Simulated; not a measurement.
# Tb2Bi2, PBE: a self-consistent calculation at fixed positions

Program: an electronic-structure code (development build), plane waves with its own PAW datasets. The cell is strained, with displaced atoms. It was generated, and needn't be a real material.

## Input

Lengths are in Å, energies in eV and positions fractional. Keys for the starting density, mixing and convergence are left out.

```yaml
crystal:
  lattice:
    - [-3.173931, 5.895673, 3.132828]
    - [3.2177, 0.006948, 3.1627]
    - [3.194565, 2.943112, 0.030083]
  atoms:
    - { symbol: Tb, position: [0.978878, 0.963816, 0.001699], spin: 6, spin_axis: [0.73544, 0.67755, 0.00693] }
    - { symbol: Tb, position: [0.464881, 0.505345, 0.944552], spin: -6, spin_axis: [0.73544, 0.67755, 0.00693] }
    - { symbol: Bi, position: [0.270334, 0.734854, 0.452335] }
    - { symbol: Bi, position: [0.784677, 0.236551, 0.431373] }
kpoints:
  mp_grid: { grid: [3, 5, 5], shift: [0.0, 0.5, 0.5] }
magnetization:
  noncollinear: true
  spin_orbit: false
scf:
  occupations: { method: fermi_dirac }
hamiltonian:
  pseudopotentials: { kind: paw }
  xc: pbe
basis:
  ecutwfc: 420
```

## Result

- Free energy: -44682.5494 eV per cell, -11170.6374 eV per atom (its zero depends on the PAW datasets)
- Energy extrapolated to zero smearing: -44682.4009 eV per cell
- Valence electrons: 68
- k-points at the start of the run: 38
- Spin: spinor wavefunctions
- Total spin moment of the cell: about (0.0, 0.0, 0.0) μB

Electrons near each atom are the smooth valence density's integral over a sphere (radii in Å: Tb 1.40, Bi 1.40). The spheres may overlap, only waves up to 11 Å⁻¹ are summed, and the values aren't ionic charges. The spin moments are the program's own, under a smooth weight round each atom that overlaps its neighbours', so an atom can show some of a neighbour's spin and they needn't add up to the total.

| Atom | Electrons | Spin moment (x, y, z), μB |
|---|---|---|
| Tb 1 | 16.85 | 4.15, 3.82, 0.04 |
| Tb 2 | 16.87 | -4.13, -3.80, -0.04 |
| Bi 3 | 13.24 | -0.01, -0.01, 0.00 |
| Bi 4 | 13.15 | 0.01, 0.01, 0.00 |

Long-wave Fourier components of the smooth valence density, as its integral over the cell times exp(-iG·r), in electrons:

| h k l | d, Å | Re | Im |
|---|---|---|---|
| 1 0 0 | 7.111 | 1.44 | -1.66 |
| 0 1 1 | 3.833 | -0.73 | -1.83 |
| 0 1 0 | 3.778 | -0.45 | 3.50 |
| 1 1 1 | 3.586 | 5.27 | 5.85 |
| 1 0 1 | 3.586 | 2.38 | -5.38 |
| 1 -1 0 | 3.575 | 7.31 | 6.96 |
| 2 0 0 | 3.555 | 6.60 | 15.3 |
| 0 0 1 | 3.542 | 7.64 | -2.40 |
| 1 -1 -1 | 3.195 | 37.7 | -12.1 |
| 1 1 0 | 3.140 | 39.5 | 5.03 |
| 2 0 1 | 2.944 | 34.3 | 11.1 |
| 1 0 -1 | 2.873 | -1.45 | 3.90 |
| 2 -1 0 | 2.817 | 0.07 | -4.09 |
| 2 1 1 | 2.806 | 1.31 | -2.49 |

This state isn't known to be the ground state. An open f shell has many self-consistent states, and a run often ends in a higher one.
